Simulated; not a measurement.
# Mn4Rh4, r2SCAN: a self-consistent calculation at fixed positions

Program: an electronic-structure code (development build), plane waves with its own PAW datasets. The cell is a slab in vacuum. It was generated, and needn't be a real material.

## Input

Lengths are in Å, energies in eV and positions fractional. Keys for the starting density, mixing and convergence are left out.

```yaml
crystal:
  lattice:
    - [3.943591, 0.0, 0.0]
    - [-0.096786, 3.644471, 0.0]
    - [0.0, 0.0, 23.03676904]
  atoms:
    - { symbol: Mn, position: [0.538491, 0.001978, 0.46144687] }
    - { symbol: Mn, position: [0.543943, 0.996756, 0.63102465] }
    - { symbol: Rh, position: [0.475318, 0.533906, 0.38381371] }
    - { symbol: Rh, position: [0.489081, 0.552259, 0.54033924] }
    - { symbol: Rh, position: [0.96058, 0.446183, 0.45447661] }
    - { symbol: Rh, position: [0.922509, 0.495563, 0.63095705] }
    - { symbol: Mn, position: [0.95527, 0.038917, 0.36897535] }
    - { symbol: Mn, position: [0.985394, 0.037488, 0.55118592] }
kpoints:
  mp_grid: { grid: [5, 5, 1], shift: [0.5, 0.5, 0.0] }
magnetization:
  spin_polarized: false
scf:
  occupations: { method: methfessel_paxton, width: 0.1374 }
  lower_state_search: "off"
hamiltonian:
  pseudopotentials: { kind: paw }
  xc: r2scan
efield:
  axis: 3
  dipole_correction: true
basis:
  ecutwfc: 500
```

## Result

- Free energy: -41266.6309 eV per cell, -5158.3289 eV per atom (its zero depends on the PAW datasets)
- Energy extrapolated to zero smearing: -41266.6296 eV per cell
- Valence electrons: 128
- k-points at the start of the run: 13
- Spin: not polarised

Electrons near each atom are the smooth valence density's integral over a sphere (radii in Å: Mn 1.40, Rh 1.40). The spheres may overlap, only waves up to 11 Å⁻¹ are summed, and the values aren't ionic charges.

| Atom | Electrons |
|---|---|
| Mn 1 | 14.78 |
| Mn 2 | 14.47 |
| Rh 3 | 16.28 |
| Rh 4 | 16.29 |
| Rh 5 | 16.44 |
| Rh 6 | 16.25 |
| Mn 7 | 14.23 |
| Mn 8 | 14.52 |

Long-wave Fourier components of the smooth valence density, as its integral over the cell times exp(-iG·r), in electrons:

| h k l | d, Å | Re | Im |
|---|---|---|---|
| 0 0 1 | 23.037 | -105 | 1.72 |
| 0 0 2 | 11.518 | 51.1 | -1.08 |
| 0 0 3 | 7.679 | 3.16 | -1.86 |
| 0 0 4 | 5.759 | -30.3 | 4.55 |
| 0 0 5 | 4.607 | 24.2 | -4.33 |
| 1 0 0 | 3.942 | -1.52 | 16.9 |
| 1 0 1 | 3.886 | -2.04 | -13.2 |
| 1 0 -1 | 3.886 | 6.46 | -12.9 |
| 0 0 6 | 3.840 | -0.28 | 0.90 |
| 1 0 2 | 3.730 | 1.41 | 3.43 |
| 1 0 -2 | 3.730 | -8.57 | 4.69 |
| 0 1 0 | 3.644 | -2.19 | -3.26 |
| 0 1 1 | 3.600 | 0.83 | 3.24 |
| 0 1 -1 | 3.600 | 3.89 | 2.37 |

This state isn't known to be the ground state.
